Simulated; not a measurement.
# W3Bi6, PBE: a self-consistent calculation at fixed positions

Program: an electronic-structure code (development build), plane waves with its own PAW datasets. The cell is a known structure type with other elements put in, at an estimated volume. It was generated, and needn't be a real material.

## Input

Lengths are in Å, energies in eV and positions fractional. Keys for the starting density, mixing and convergence are left out.

```yaml
crystal:
  lattice:
    - [5.826403, 0.0, 0.0]
    - [-2.913202, 5.045818, 0.0]
    - [0.0, 0.0, 8.115953]
  atoms:
    - { symbol: W, position: [0.5, 0.5, 0.1667] }
    - { symbol: W, position: [0.0, 0.5, 0.83337] }
    - { symbol: W, position: [0.5, 0.0, 0.50003] }
    - { symbol: Bi, position: [0.8382, 0.1618, 0.1667] }
    - { symbol: Bi, position: [0.6764, 0.8382, 0.83337] }
    - { symbol: Bi, position: [0.8382, 0.6764, 0.50003] }
    - { symbol: Bi, position: [0.1618, 0.8382, 0.1667] }
    - { symbol: Bi, position: [0.3236, 0.1618, 0.83337] }
    - { symbol: Bi, position: [0.1618, 0.3236, 0.50003] }
kpoints:
  mp_grid: { grid: [4, 4, 3], shift: [0.0, 0.0, 0.0] }
magnetization:
  spin_polarized: false
scf:
  occupations: { method: fermi_dirac }
  lower_state_search: "off"
hamiltonian:
  pseudopotentials: { kind: paw }
  xc: pbe
basis:
  ecutwfc: 420
```

## Result

- Free energy: -105522.6753 eV per cell, -11724.7417 eV per atom (its zero depends on the PAW datasets)
- Energy extrapolated to zero smearing: -105522.4873 eV per cell
- Valence electrons: 132
- k-points at the start of the run: 8
- Spin: not polarised

Electrons near each atom are the smooth valence density's integral over a sphere (radii in Å: W 1.40, Bi 1.40). The spheres may overlap, only waves up to 11 Å⁻¹ are summed, and the values aren't ionic charges.

| Atom | Electrons |
|---|---|
| W 1 | 11.95 |
| W 2 | 11.95 |
| W 3 | 11.95 |
| Bi 4 | 12.82 |
| Bi 5 | 12.82 |
| Bi 6 | 12.82 |
| Bi 7 | 12.82 |
| Bi 8 | 12.82 |
| Bi 9 | 12.82 |

Long-wave Fourier components of the smooth valence density, as its integral over the cell times exp(-iG·r), in electrons:

| h k l | d, Å | Re | Im |
|---|---|---|---|
| 0 1 0 | 5.046 | 3.16 | 0.00 |
| 1 -1 0 | 5.046 | 3.16 | 0.00 |
| 1 0 0 | 5.046 | 3.16 | 0.00 |
| 0 1 1 | 4.285 | 0.71 | 0.00 |
| 0 1 -1 | 4.285 | 0.71 | 0.00 |
| 1 -1 1 | 4.285 | -0.35 | 0.61 |
| 1 -1 -1 | 4.285 | -0.35 | -0.61 |
| 1 0 1 | 4.285 | -0.35 | -0.61 |
| 1 0 -1 | 4.285 | -0.35 | 0.61 |
| 0 1 2 | 3.162 | -0.86 | 0.00 |
| 0 1 -2 | 3.162 | -0.86 | 0.00 |
| 1 -1 2 | 3.162 | 0.43 | 0.74 |
| 1 -1 -2 | 3.162 | 0.43 | -0.74 |
| 1 0 2 | 3.162 | 0.43 | -0.74 |

This state isn't known to be the ground state.
